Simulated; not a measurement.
# RbAg2Sn2, a composed functional: a self-consistent calculation at fixed positions

Program: an electronic-structure code (development build), plane waves with its own PAW datasets. The cell is a known structure type with other elements put in, at an estimated volume, with no exact symmetry. It was generated, and needn't be a real material.

## Input

Lengths are in Å, energies in eV and positions fractional. Keys for the starting density, mixing and convergence are left out.

```yaml
crystal:
  lattice:
    - [0.01684883, 4.97139259, -0.01857385]
    - [5.03602991, 0.01684883, -0.00081875]
    - [2.52740548, 2.51603546, -5.91961347]
  atoms:
    - { symbol: Rb, position: [0.002755, 0.992638, 0.014687] }
    - { symbol: Ag, position: [0.75223, 0.233465, 0.515195] }
    - { symbol: Ag, position: [0.260673, 0.738508, 0.509951] }
    - { symbol: Sn, position: [0.374191, 0.381783, 0.249771] }
    - { symbol: Sn, position: [0.632343, 0.627199, 0.746835] }
kpoints:
  mp_grid: { grid: [4, 4, 3], shift: [0.5, 0.5, 0.0] }
magnetization:
  spin_polarized: false
scf:
  occupations: { method: fermi_dirac, width: 0.0322 }
  lower_state_search: "off"
hamiltonian:
  pseudopotentials: { kind: paw }
  xc: { exchange: r2scan, correlation: pbe }
basis:
  ecutwfc: 500
```

## Result

- Free energy: -30561.1676 eV per cell, -6112.2335 eV per atom (its zero depends on the PAW datasets)
- Energy extrapolated to zero smearing: -30561.1620 eV per cell
- Valence electrons: 75
- k-points at the start of the run: 24
- Spin: not polarised

Electrons near each atom are the smooth valence density's integral over a sphere (radii in Å: Rb 1.40, Ag 1.40, Sn 1.40). The spheres may overlap, only waves up to 11 Å⁻¹ are summed, and the values aren't ionic charges.

| Atom | Electrons |
|---|---|
| Rb 1 | 7.49 |
| Ag 2 | 17.99 |
| Ag 3 | 17.99 |
| Sn 4 | 12.15 |
| Sn 5 | 12.19 |

Long-wave Fourier components of the smooth valence density, as its integral over the cell times exp(-iG·r), in electrons:

| h k l | d, Å | Re | Im |
|---|---|---|---|
| 0 0 1 | 5.910 | -27.0 | 2.03 |
| 0 1 1 | 4.633 | -8.73 | -0.03 |
| 0 1 0 | 4.633 | -8.81 | 0.77 |
| 1 0 1 | 4.595 | -9.05 | -0.56 |
| 1 0 0 | 4.570 | -9.48 | 0.24 |
| 1 1 1 | 3.550 | -4.58 | -0.14 |
| 1 -1 0 | 3.526 | -4.43 | 3.43 |
| 0 1 2 | 3.103 | 16.0 | -0.66 |
| 0 1 -1 | 3.103 | 15.2 | 0.00 |
| 1 0 2 | 3.099 | 16.1 | -0.89 |
| 1 0 -1 | 3.077 | 17.5 | -0.01 |
| 1 1 2 | 3.050 | 29.5 | -3.47 |
| 1 1 0 | 3.036 | 29.5 | 1.34 |
| 1 -1 1 | 3.035 | 29.6 | -5.91 |

This state isn't known to be the ground state.
